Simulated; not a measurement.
# LuGa2S4, PBE: a self-consistent calculation at fixed positions

Program: an electronic-structure code (development build), plane waves with its own PAW datasets. The cell is a known structure type with other elements put in, at an estimated volume. It was generated, and needn't be a real material.

## Input

Lengths are in Å, energies in eV and positions fractional. Keys for the starting density, mixing and convergence are left out.

```yaml
crystal:
  lattice:
    - [0.0, 5.437887, 0.0]
    - [5.437887, 0.0, 0.0]
    - [2.718943, 2.718943, -5.052046]
  atoms:
    - { symbol: Lu, position: [0.0, 0.0, 0.0] }
    - { symbol: Ga, position: [0.5, 0.5, 0.0] }
    - { symbol: Ga, position: [0.75, 0.25, 0.5] }
    - { symbol: S, position: [0.4049, 0.4092, 0.7252] }
    - { symbol: S, position: [0.5908, 0.1301, 0.2748] }
    - { symbol: S, position: [0.8699, 0.8656, 0.7252] }
    - { symbol: S, position: [0.1344, 0.5951, 0.2748] }
kpoints:
  mp_grid: { grid: [4, 4, 4], shift: [0.0, 0.0, 0.0] }
magnetization:
  spin_polarized: false
scf:
  occupations: { method: fermi_dirac, width: 0.0177 }
  lower_state_search: "off"
hamiltonian:
  pseudopotentials: { kind: paw }
  xc: pbe
basis:
  ecutwfc: 420
```

## Result

- Free energy: -25912.0558 eV per cell, -3701.7223 eV per atom (its zero depends on the PAW datasets)
- Energy extrapolated to zero smearing: -25912.0542 eV per cell
- Valence electrons: 75
- k-points at the start of the run: 14
- Spin: not polarised

Electrons near each atom are the smooth valence density's integral over a sphere (radii in Å: Lu 1.40, Ga 1.40, S 1.32). The spheres may overlap, only waves up to 11 Å⁻¹ are summed, and the values aren't ionic charges.

| Atom | Electrons |
|---|---|
| Lu 1 | 23.11 |
| Ga 2 | 12.50 |
| Ga 3 | 12.50 |
| S 4 | 5.52 |
| S 5 | 5.52 |
| S 6 | 5.52 |
| S 7 | 5.52 |

Long-wave Fourier components of the smooth valence density, as its integral over the cell times exp(-iG·r), in electrons:

| h k l | d, Å | Re | Im |
|---|---|---|---|
| 0 0 1 | 5.052 | 18.5 | 0.00 |
| 0 1 0 | 4.788 | 8.67 | -10.7 |
| 0 1 1 | 4.788 | 8.67 | 10.7 |
| 1 0 0 | 4.788 | 8.67 | 10.7 |
| 1 0 1 | 4.788 | 8.67 | -10.7 |
| 1 1 1 | 3.845 | 19.6 | 0.00 |
| 1 -1 0 | 3.845 | 19.6 | 0.00 |
| 1 1 0 | 3.060 | 35.6 | 10.8 |
| 1 -1 1 | 3.060 | 35.6 | 10.8 |
| 1 -1 -1 | 3.060 | 35.6 | -10.8 |
| 1 1 2 | 3.060 | 35.6 | -10.8 |
| 0 1 -1 | 2.863 | 8.98 | 8.76 |
| 1 0 -1 | 2.863 | 8.98 | -8.76 |
| 0 1 2 | 2.863 | 8.98 | -8.76 |

This state isn't known to be the ground state.
